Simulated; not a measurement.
# Re4Co4B4, r2SCAN: a self-consistent calculation at fixed positions

Program: an electronic-structure code (development build), plane waves with its own PAW datasets. The cell matches entry 1511055 of the Crystallography Open Database, at 1.046 times its volume per atom.

## Input

Lengths are in Å, energies in eV and positions fractional. Keys for the starting density, mixing and convergence are left out.

```yaml
crystal:
  lattice:
    - [5.73294, 0.0, 0.0]
    - [0.0, 3.26944, 0.0]
    - [0.0, 0.0, 6.652565]
  atoms:
    - { symbol: Re, position: [0.021, 0.25, 0.18] }
    - { symbol: Re, position: [0.479, 0.75, 0.68] }
    - { symbol: Re, position: [0.521, 0.25, 0.32] }
    - { symbol: Re, position: [0.979, 0.75, 0.82] }
    - { symbol: Co, position: [0.142, 0.25, 0.561] }
    - { symbol: Co, position: [0.358, 0.75, 0.061] }
    - { symbol: Co, position: [0.642, 0.25, 0.939] }
    - { symbol: Co, position: [0.858, 0.75, 0.439] }
    - { symbol: B, position: [0.765, 0.25, 0.623] }
    - { symbol: B, position: [0.735, 0.75, 0.123] }
    - { symbol: B, position: [0.265, 0.25, 0.877] }
    - { symbol: B, position: [0.235, 0.75, 0.377] }
kpoints:
  mp_grid: { grid: [3, 6, 3], shift: [0.0, 0.0, 0.0] }
magnetization:
  spin_polarized: false
scf:
  occupations: { method: cold, width: 0.038 }
  lower_state_search: "off"
hamiltonian:
  pseudopotentials: { kind: paw }
  xc: r2scan
basis:
  ecutwfc: 500
```

## Result

- Free energy: -64677.5715 eV per cell, -5389.7976 eV per atom (its zero depends on the PAW datasets)
- Energy extrapolated to zero smearing: -64677.5704 eV per cell
- Valence electrons: 140
- k-points at the start of the run: 16
- Spin: not polarised

Electrons near each atom are the smooth valence density's integral over a sphere (radii in Å: Re 1.40, Co 1.39, B 1.15). The spheres may overlap, only waves up to 11 Å⁻¹ are summed, and the values aren't ionic charges.

| Atom | Electrons |
|---|---|
| Re 1 | 13.81 |
| Re 2 | 13.81 |
| Re 3 | 13.81 |
| Re 4 | 13.81 |
| Co 5 | 17.59 |
| Co 6 | 17.59 |
| Co 7 | 17.59 |
| Co 8 | 17.59 |
| B 9 | 3.08 |
| B 10 | 3.08 |
| B 11 | 3.08 |
| B 12 | 3.08 |

Long-wave Fourier components of the smooth valence density, as its integral over the cell times exp(-iG·r), in electrons:

| h k l | d, Å | Re | Im |
|---|---|---|---|
| 1 0 1 | 4.343 | -15.9 | 0.00 |
| 1 0 -1 | 4.343 | -15.9 | 0.00 |
| 0 0 2 | 3.326 | 15.4 | 0.00 |
| 0 1 1 | 2.934 | -6.62 | 0.00 |
| 0 1 -1 | 2.934 | 6.62 | 0.00 |
| 1 0 2 | 2.877 | -24.8 | 0.00 |
| 1 0 -2 | 2.877 | 24.8 | 0.00 |
| 2 0 0 | 2.866 | 14.6 | 0.00 |
| 2 0 1 | 2.632 | 10.1 | 0.00 |
| 2 0 -1 | 2.632 | -10.1 | 0.00 |
| 1 1 1 | 2.612 | 29.1 | 0.00 |
| 1 1 -1 | 2.612 | 29.1 | 0.00 |
| 1 -1 1 | 2.612 | -29.1 | 0.00 |
| 1 -1 -1 | 2.612 | -29.1 | 0.00 |

This state isn't known to be the ground state.
